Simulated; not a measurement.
# AuSe, LDA with spin-orbit coupling: a self-consistent calculation at fixed positions

Program: an electronic-structure code (development build), plane waves with its own PAW datasets. The cell is a known structure type with other elements put in, at an estimated volume. It was generated, and needn't be a real material.

## Input

Lengths are in Å, energies in eV and positions fractional. Keys for the starting density, mixing and convergence are left out.

```yaml
crystal:
  lattice:
    - [0.0, 2.924109, 2.924109]
    - [2.924109, 0.0, 2.924109]
    - [2.924109, 2.924109, 0.0]
  atoms:
    - { symbol: Au, position: [0.0, 0.0, 0.0] }
    - { symbol: Se, position: [0.25, 0.25, 0.25] }
kpoints:
  mp_grid: { grid: [5, 5, 5], shift: [0.0, 0.0, 0.0] }
magnetization:
  noncollinear: true
  spin_orbit: true
scf:
  occupations: { method: fermi_dirac, width: 0.0122 }
hamiltonian:
  pseudopotentials: { kind: paw_fr }
  xc: lda
basis:
  ecutwfc: 420
```

## Result

- Free energy: -18284.1012 eV per cell, -9142.0506 eV per atom (its zero depends on the PAW datasets)
- Energy extrapolated to zero smearing: -18284.1005 eV per cell
- Valence electrons: 35
- k-points at the start of the run: 10
- Spin: spinor wavefunctions, with every site's spin moment under 0.01 μB

Electrons near each atom are the smooth valence density's integral over a sphere (radii in Å: Au 1.40, Se 1.40). The spheres may overlap, only waves up to 11 Å⁻¹ are summed, and the values aren't ionic charges.

| Atom | Electrons |
|---|---|
| Au 1 | 17.95 |
| Se 2 | 15.08 |

Long-wave Fourier components of the smooth valence density, as the integral over the cell of the density times exp(-iG·r), in electrons:

| h k l | d, Å | Re | Im |
|---|---|---|---|
| 0 0 1 | 3.377 | 12.8 | -11.6 |
| 0 1 0 | 3.377 | 12.8 | -11.6 |
| 1 0 0 | 3.377 | 12.8 | -11.6 |
| 1 1 1 | 3.377 | 12.8 | 11.6 |
| 0 1 1 | 2.924 | 0.75 | 0.00 |
| 1 0 1 | 2.924 | 0.75 | 0.00 |
| 1 1 0 | 2.924 | 0.75 | 0.00 |
| 0 1 -1 | 2.068 | 15.5 | 0.00 |
| 1 0 -1 | 2.068 | 15.5 | 0.00 |
| 1 1 2 | 2.068 | 15.5 | 0.00 |
| 1 2 1 | 2.068 | 15.5 | 0.00 |
| 1 -1 0 | 2.068 | 15.5 | 0.00 |
| 2 1 1 | 2.068 | 15.5 | 0.00 |
| 0 1 2 | 1.763 | 5.52 | 6.81 |

This state isn't known to be the ground state.
